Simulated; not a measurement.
# Ge2La2, BLYP: a self-consistent calculation at fixed positions

Program: an electronic-structure code (development build), plane waves with its own PAW datasets. The cell is a known structure type with other elements put in, at an estimated volume, with no exact symmetry. It was generated, and needn't be a real material.

## Input

Lengths are in Å, energies in eV and positions fractional. Keys for the starting density, mixing and convergence are left out.

```yaml
crystal:
  lattice:
    - [-4.19266626, -0.0136841, 0.00851198]
    - [-0.01606304, -4.83284558, 0.00233612]
    - [-0.00371926, 2.41367541, 5.71998696]
  atoms:
    - { symbol: Ge, position: [0.739558, 0.068322, 0.195045] }
    - { symbol: Ge, position: [0.230723, 0.921573, 0.886657] }
    - { symbol: La, position: [0.785599, 0.365636, 0.716353] }
    - { symbol: La, position: [0.240216, 0.655872, 0.32109] }
kpoints:
  mp_grid: { grid: [4, 4, 3], shift: [0.5, 0.0, 0.5] }
magnetization:
  spin_polarized: false
scf:
  occupations: { method: fermi_dirac }
  lower_state_search: "off"
hamiltonian:
  pseudopotentials: { kind: paw }
  xc: blyp
basis:
  ecutwfc: 420
```

## Result

- Free energy: -21151.1138 eV per cell, -5287.7785 eV per atom (its zero depends on the PAW datasets)
- Energy extrapolated to zero smearing: -21151.0479 eV per cell
- Valence electrons: 50
- k-points at the start of the run: 24
- Spin: not polarised

Electrons near each atom are the smooth valence density's integral over a sphere (radii in Å: Ge 1.40, La 1.40). The spheres may overlap, only waves up to 11 Å⁻¹ are summed, and the values aren't ionic charges.

| Atom | Electrons |
|---|---|
| Ge 1 | 12.94 |
| Ge 2 | 12.90 |
| La 3 | 8.23 |
| La 4 | 8.20 |

Long-wave Fourier components of the smooth valence density, as its integral over the cell times exp(-iG·r), in electrons:

| h k l | d, Å | Re | Im |
|---|---|---|---|
| 0 0 1 | 5.721 | 8.49 | -2.98 |
| 0 1 0 | 4.454 | 12.7 | 1.22 |
| 0 1 -1 | 4.450 | 12.2 | 5.43 |
| 1 0 0 | 4.193 | 2.41 | -0.09 |
| 1 0 1 | 3.388 | 8.04 | -1.00 |
| 1 0 -1 | 3.375 | -7.32 | -5.52 |
| 1 1 0 | 3.064 | 14.9 | 0.34 |
| 1 1 -1 | 3.058 | -15.8 | -3.17 |
| 1 -1 1 | 3.045 | 15.9 | -2.74 |
| 1 -1 0 | 3.041 | -15.3 | -0.41 |
| 0 1 1 | 2.995 | 9.94 | -1.97 |
| 0 1 -2 | 2.993 | 9.04 | 2.18 |
| 0 0 2 | 2.861 | -11.7 | 4.79 |
| 1 1 1 | 2.446 | 19.0 | -2.85 |

This state isn't known to be the ground state.
